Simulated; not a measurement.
# La4InAs4Ni2, a composed functional: a self-consistent calculation at fixed positions

Program: an electronic-structure code (development build), plane waves with its own PAW datasets. The cell is a known structure type with other elements put in, at an estimated volume. It was generated, and needn't be a real material.

## Input

Lengths are in Å, energies in eV and positions fractional. Keys for the starting density, mixing and convergence are left out.

```yaml
crystal:
  lattice:
    - [0.0, 4.473194, 0.0]
    - [8.167943, -2.236597, 0.0]
    - [2.37043, 0.0, -7.048066]
  atoms:
    - { symbol: La, position: [0.40878, 0.81756, 0.38929] }
    - { symbol: La, position: [0.59122, 0.18244, 0.61071] }
    - { symbol: La, position: [0.3448, 0.6896, 0.93761] }
    - { symbol: La, position: [0.6552, 0.3104, 0.06239] }
    - { symbol: In, position: [0.0, 0.0, 0.0] }
    - { symbol: As, position: [0.2033, 0.4066, 0.72985] }
    - { symbol: As, position: [0.7967, 0.5934, 0.27015] }
    - { symbol: As, position: [0.06439, 0.12878, 0.33834] }
    - { symbol: As, position: [0.93561, 0.87122, 0.66166] }
    - { symbol: Ni, position: [0.21682, 0.43364, 0.3568] }
    - { symbol: Ni, position: [0.78318, 0.56636, 0.6432] }
kpoints:
  mp_grid: { grid: [4, 3, 3], shift: [0.5, 0.0, 0.0] }
magnetization:
  spin_polarized: false
scf:
  occupations: { method: methfessel_paxton, width: 0.1176 }
  lower_state_search: "off"
hamiltonian:
  pseudopotentials: { kind: paw }
  xc: { exchange: { rpbe: 0.89, b88: 0.11 }, correlation: pbesol }
basis:
  ecutwfc: 420
```

## Result

- Free energy: -61890.9056 eV per cell, -5626.4460 eV per atom (its zero depends on the PAW datasets)
- Energy extrapolated to zero smearing: -61890.9033 eV per cell
- Valence electrons: 153
- k-points at the start of the run: 18
- Spin: not polarised

Electrons near each atom are the smooth valence density's integral over a sphere (radii in Å: La 1.40, In 1.40, As 1.40, Ni 1.38). The spheres may overlap, only waves up to 11 Å⁻¹ are summed, and the values aren't ionic charges.

| Atom | Electrons |
|---|---|
| La 1 | 8.25 |
| La 2 | 8.25 |
| La 3 | 8.27 |
| La 4 | 8.27 |
| In 5 | 11.47 |
| As 6 | 14.14 |
| As 7 | 14.14 |
| As 8 | 14.18 |
| As 9 | 14.18 |
| Ni 10 | 17.51 |
| Ni 11 | 17.51 |

Long-wave Fourier components of the smooth valence density, as its integral over the cell times exp(-iG·r), in electrons:

| h k l | d, Å | Re | Im |
|---|---|---|---|
| 0 1 0 | 7.742 | -22.9 | 0.00 |
| 0 0 1 | 7.048 | -24.8 | 0.00 |
| 0 1 1 | 6.308 | 3.68 | 0.00 |
| 0 1 -1 | 4.541 | 21.3 | 0.00 |
| 1 0 0 | 4.298 | 27.6 | 0.00 |
| 1 -1 0 | 4.298 | 27.6 | 0.00 |
| 0 2 1 | 3.968 | -20.9 | 0.00 |
| 0 2 0 | 3.871 | 21.4 | 0.00 |
| 1 0 1 | 3.823 | -14.6 | 0.00 |
| 1 -1 -1 | 3.823 | -14.6 | 0.00 |
| 0 1 2 | 3.680 | 31.0 | 0.00 |
| 1 0 -1 | 3.533 | 3.65 | 0.00 |
| 1 -1 1 | 3.533 | 3.64 | 0.00 |
| 0 0 2 | 3.524 | -20.4 | 0.00 |

This state isn't known to be the ground state.
